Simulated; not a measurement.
# Tl2Cl8Ba2, a composed functional: a self-consistent calculation at fixed positions

Program: an electronic-structure code (development build), plane waves with its own PAW datasets. The cell is a known structure type with other elements put in, at an estimated volume, with no exact symmetry. It was generated, and needn't be a real material.

## Input

Lengths are in Å, energies in eV and positions fractional. Keys for the starting density, mixing and convergence are left out.

```yaml
crystal:
  lattice:
    - [0.04308846, 7.01953094, -0.08590893]
    - [7.12604463, 0.04308846, -0.30105906]
    - [3.91932697, 3.62683543, -7.8051858]
  atoms:
    - { symbol: Tl, position: [0.371341, 0.118683, 0.754913] }
    - { symbol: Tl, position: [0.621262, 0.874636, 0.26133] }
    - { symbol: Cl, position: [0.697687, 0.365239, 0.581065] }
    - { symbol: Cl, position: [0.872623, 0.71519, 0.07973] }
    - { symbol: Cl, position: [0.220311, 0.046647, 0.577598] }
    - { symbol: Cl, position: [0.549395, 0.219365, 0.070243] }
    - { symbol: Cl, position: [0.283657, 0.636707, 0.415289] }
    - { symbol: Cl, position: [0.122309, 0.282717, 0.915512] }
    - { symbol: Cl, position: [0.793041, 0.958135, 0.417764] }
    - { symbol: Cl, position: [0.449112, 0.794068, 0.920378] }
    - { symbol: Ba, position: [0.874075, 0.632164, 0.73902] }
    - { symbol: Ba, position: [0.129389, 0.368883, 0.238728] }
kpoints:
  mp_grid: { grid: [3, 3, 3], shift: [0.0, 0.0, 0.0] }
magnetization:
  spin_polarized: false
scf:
  occupations: { method: fermi_dirac }
  lower_state_search: "off"
hamiltonian:
  pseudopotentials: { kind: paw }
  xc: { exchange: { pbe: 0.52, rpw86: 0.48 }, correlation: pbe }
basis:
  ecutwfc: 420
```

## Result

- Free energy: -43633.0627 eV per cell, -3636.0886 eV per atom (its zero depends on the PAW datasets)
- Energy extrapolated to zero smearing: -43632.9652 eV per cell
- Valence electrons: 102
- k-points at the start of the run: 14
- Spin: not polarised

Electrons near each atom are the smooth valence density's integral over a sphere (radii in Å: Tl 1.40, Cl 1.28, Ba 1.40). The spheres may overlap, only waves up to 11 Å⁻¹ are summed, and the values aren't ionic charges.

| Atom | Electrons |
|---|---|
| Tl 1 | 11.44 |
| Tl 2 | 11.40 |
| Cl 3 | 6.26 |
| Cl 4 | 6.21 |
| Cl 5 | 6.22 |
| Cl 6 | 6.25 |
| Cl 7 | 6.26 |
| Cl 8 | 6.22 |
| Cl 9 | 6.26 |
| Cl 10 | 6.29 |
| Ba 11 | 7.28 |
| Ba 12 | 7.28 |

Long-wave Fourier components of the smooth valence density, as its integral over the cell times exp(-iG·r), in electrons:

| h k l | d, Å | Re | Im |
|---|---|---|---|
| 0 0 1 | 7.589 | -0.22 | 0.15 |
| 0 1 1 | 6.659 | 7.67 | -1.05 |
| 1 0 1 | 6.429 | 8.67 | -1.21 |
| 1 0 0 | 6.312 | -8.59 | -0.64 |
| 0 1 0 | 6.233 | 9.71 | 0.14 |
| 1 1 1 | 5.020 | 0.66 | -0.84 |
| 1 -1 0 | 4.967 | -0.08 | -0.76 |
| 1 1 2 | 4.345 | 30.4 | 0.95 |
| 0 1 2 | 4.300 | -12.5 | 2.14 |
| 1 -1 -1 | 4.240 | -28.7 | 0.12 |
| 1 0 2 | 4.152 | 11.2 | -1.05 |
| 1 -1 1 | 4.076 | 28.9 | -0.25 |
| 1 0 -1 | 4.058 | -11.4 | -0.58 |
| 1 1 0 | 4.044 | -27.0 | -0.26 |

This state isn't known to be the ground state.
